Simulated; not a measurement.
# Al2Pd2, a composed functional: a self-consistent calculation at fixed positions

Program: an electronic-structure code (development build), plane waves with its own PAW datasets. The cell is a known structure type with other elements put in, then strained and with its atoms displaced. It was generated, and needn't be a real material.

## Input

Lengths are in Å, energies in eV and positions fractional. Keys for the starting density, mixing and convergence are left out.

```yaml
crystal:
  lattice:
    - [2.873365, -0.012836, 0.006369]
    - [-1.447799, 2.462764, -0.06815]
    - [-1.421206, 0.599273, 8.256174]
  atoms:
    - { symbol: Al, position: [0.400733, 0.668124, 0.160434] }
    - { symbol: Al, position: [0.664911, 0.350339, 0.865943] }
    - { symbol: Pd, position: [0.8443, 0.067652, 0.636096] }
    - { symbol: Pd, position: [0.186778, 0.914738, 0.380043] }
kpoints:
  mp_grid: { grid: [5, 5, 1], shift: [0, 0, 0] }
magnetization:
  spin_polarized: false
scf:
  occupations: { method: fermi_dirac, width: 0.0117 }
hamiltonian:
  pseudopotentials: { kind: paw }
  xc:
    exchange: pbe
    correlation: pbe
    exx: { coeff: 0.347, omega: 0.196 }
basis:
  ecutwfc: 420
```

## Result

The hybrid ran on the mesh above. Its free energy and density were then corrected to a 7×7×2 mesh, by adding the change that a PBE run showed between the two meshes.

- Free energy: -15030.6919 eV per cell, -3757.6730 eV per atom (its zero depends on the PAW datasets)
- Valence electrons: 42
- k-points at the start of the run: 13
- Spin: not polarised

Electrons near each atom are the smooth valence density's integral over a sphere (radii in Å: Al 1.40, Pd 1.40). The spheres may overlap, only waves up to 11 Å⁻¹ are summed, and the values aren't ionic charges.

| Atom | Electrons |
|---|---|
| Al 1 | 2.41 |
| Al 2 | 2.30 |
| Pd 3 | 17.63 |
| Pd 4 | 17.68 |

Long-wave Fourier components of the smooth valence density, as its integral over the cell times exp(-iG·r), in electrons:

| h k l | d, Å | Re | Im |
|---|---|---|---|
| 0 0 1 | 8.272 | -20.6 | 0.95 |
| 0 0 2 | 4.136 | -1.84 | 0.22 |
| 0 0 3 | 2.757 | 15.7 | -2.34 |
| 1 -1 -1 | 2.469 | 13.6 | -1.40 |
| 1 -1 0 | 2.455 | 0.24 | -0.04 |
| 0 1 0 | 2.455 | 17.0 | 0.96 |
| 1 0 0 | 2.452 | 9.03 | -0.87 |
| 1 0 -1 | 2.433 | 5.95 | -0.29 |
| 0 1 1 | 2.383 | -5.15 | -0.03 |
| 0 1 -1 | 2.325 | -17.1 | -1.82 |
| 1 -1 -2 | 2.286 | -17.7 | 0.92 |
| 1 0 1 | 2.277 | -16.8 | 2.51 |
| 1 -1 1 | 2.253 | -12.6 | 2.60 |
| 1 0 -2 | 2.232 | -15.6 | -0.05 |

This state isn't known to be the ground state.
